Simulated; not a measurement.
# Co2TiGa, PBEsol: a self-consistent calculation at fixed positions

Program: an electronic-structure code (development build), plane waves with its own PAW datasets. The cell is a known structure type with other elements put in, then strained and with its atoms displaced. It was generated, and needn't be a real material.

## Input

Lengths are in Å, energies in eV and positions fractional. Keys for the starting density, mixing and convergence are left out.

```yaml
crystal:
  lattice:
    - [0.026901, 2.976718, 2.868877]
    - [2.99337, -0.00149, 2.897268]
    - [2.965883, 2.977622, 0.025997]
  atoms:
    - { symbol: Co, position: [0.262086, 0.253072, 0.240403] }
    - { symbol: Co, position: [0.733123, 0.738074, 0.770018] }
    - { symbol: Ti, position: [0.497907, 0.515993, 0.488472] }
    - { symbol: Ga, position: [0.988102, 0.01942, 0.004073] }
kpoints:
  mp_grid: { grid: [5, 5, 5], shift: [0.5, 0.0, 0.0] }
magnetization:
  spin_polarized: false
scf:
  occupations: { method: fermi_dirac }
  lower_state_search: "off"
hamiltonian:
  pseudopotentials: { kind: paw }
  xc: pbesol
basis:
  ecutwfc: 420
```

## Result

- Free energy: -16405.1473 eV per cell, -4101.2868 eV per atom (its zero depends on the PAW datasets)
- Energy extrapolated to zero smearing: -16405.0861 eV per cell
- Valence electrons: 59
- k-points at the start of the run: 63
- Spin: not polarised

Electrons near each atom are the smooth valence density's integral over a sphere (radii in Å: Co 1.39, Ti 1.40, Ga 1.40). The spheres may overlap, only waves up to 11 Å⁻¹ are summed, and the values aren't ionic charges.

| Atom | Electrons |
|---|---|
| Co 1 | 16.96 |
| Co 2 | 16.97 |
| Ti 3 | 11.24 |
| Ga 4 | 12.54 |

Long-wave Fourier components of the smooth valence density, as the integral over the cell of the density times exp(-iG·r), in electrons:

| h k l | d, Å | Re | Im |
|---|---|---|---|
| 0 1 0 | 3.414 | 0.39 | -0.41 |
| 1 1 1 | 3.411 | 2.89 | -0.58 |
| 0 0 1 | 3.370 | 4.23 | -0.91 |
| 1 0 0 | 3.369 | -0.77 | 0.58 |
| 1 0 1 | 2.978 | -8.89 | 1.53 |
| 0 1 1 | 2.966 | -8.92 | -1.42 |
| 1 1 0 | 2.870 | -8.55 | -2.10 |
| 1 -1 0 | 2.102 | 31.9 | 1.72 |
| 1 1 2 | 2.101 | 32.0 | -0.86 |
| 1 2 1 | 2.082 | 31.6 | -1.21 |
| 0 1 -1 | 2.067 | 31.3 | -0.35 |
| 2 1 1 | 2.066 | 31.5 | 0.49 |
| 1 0 -1 | 2.043 | 30.9 | 1.33 |
| 0 2 1 | 1.793 | 2.03 | -1.17 |

This state isn't known to be the ground state. Spin polarisation was switched off, and a magnetic state may lie much lower.
